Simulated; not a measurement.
# C6V6, a composed functional: a self-consistent calculation at fixed positions

Program: an electronic-structure code (development build), plane waves with its own PAW datasets. The cell is a slab in vacuum. It was generated, and needn't be a real material.

## Input

Lengths are in Å, energies in eV and positions fractional. Keys for the starting density, mixing and convergence are left out.

```yaml
crystal:
  lattice:
    - [3.082586, 0.0, 0.0]
    - [-0.057088, 3.474223, 0.0]
    - [0.0, 0.0, 27.62483886]
  atoms:
    - { symbol: C, position: [0.658235, 0.296715, 0.32380915] }
    - { symbol: C, position: [0.735161, 0.765511, 0.48196728] }
    - { symbol: C, position: [0.733004, 0.206152, 0.62822978] }
    - { symbol: C, position: [0.263971, 0.248276, 0.37193087] }
    - { symbol: C, position: [0.205076, 0.718176, 0.52268885] }
    - { symbol: C, position: [0.154354, 0.338143, 0.66621381] }
    - { symbol: V, position: [0.724972, 0.753071, 0.38848448] }
    - { symbol: V, position: [0.653134, 0.254514, 0.55138461] }
    - { symbol: V, position: [0.753049, 0.76226, 0.6923059] }
    - { symbol: V, position: [0.216368, 0.752497, 0.3076941] }
    - { symbol: V, position: [0.163977, 0.298221, 0.45322259] }
    - { symbol: V, position: [0.179662, 0.740656, 0.612605] }
kpoints:
  mp_grid: { grid: [6, 5, 1], shift: [0.0, 0.5, 0.0] }
magnetization:
  spin_polarized: false
scf:
  occupations: { method: fermi_dirac }
  lower_state_search: "off"
hamiltonian:
  pseudopotentials: { kind: paw }
  xc: { exchange: slater, correlation: pbe }
efield:
  axis: 3
  dipole_correction: true
basis:
  ecutwfc: 420
```

## Result

- Free energy: -18434.1055 eV per cell, -1536.1755 eV per atom (its zero depends on the PAW datasets)
- Energy extrapolated to zero smearing: -18433.8826 eV per cell
- Valence electrons: 102
- k-points at the start of the run: 16
- Spin: not polarised

Electrons near each atom are the smooth valence density's integral over a sphere (radii in Å: C 1.06, V 1.40). The spheres may overlap, only waves up to 11 Å⁻¹ are summed, and the values aren't ionic charges.

| Atom | Electrons |
|---|---|
| C 1 | 3.51 |
| C 2 | 3.45 |
| C 3 | 3.67 |
| C 4 | 3.55 |
| C 5 | 3.47 |
| C 6 | 3.69 |
| V 7 | 12.21 |
| V 8 | 12.19 |
| V 9 | 12.11 |
| V 10 | 12.08 |
| V 11 | 12.11 |
| V 12 | 12.51 |

Long-wave Fourier components of the smooth valence density, as its integral over the cell times exp(-iG·r), in electrons:

| h k l | d, Å | Re | Im |
|---|---|---|---|
| 0 0 1 | 27.625 | -70.6 | 0.42 |
| 0 0 2 | 13.812 | 8.77 | -1.11 |
| 0 0 3 | 9.208 | 25.8 | 1.52 |
| 0 0 4 | 6.906 | -15.6 | -0.87 |
| 0 0 5 | 5.525 | -6.71 | -0.60 |
| 0 0 6 | 4.604 | 7.63 | 1.51 |
| 0 0 7 | 3.946 | 7.98 | -1.02 |
| 0 1 0 | 3.474 | -4.24 | 13.9 |
| 0 0 8 | 3.453 | -13.4 | 0.00 |
| 0 1 1 | 3.447 | 3.52 | -2.06 |
| 0 1 -1 | 3.447 | 3.75 | -3.35 |
| 0 1 2 | 3.369 | -2.61 | -18.1 |
| 0 1 -2 | 3.369 | -1.90 | -16.3 |
| 0 1 3 | 3.251 | 2.11 | 23.6 |

This state isn't known to be the ground state.
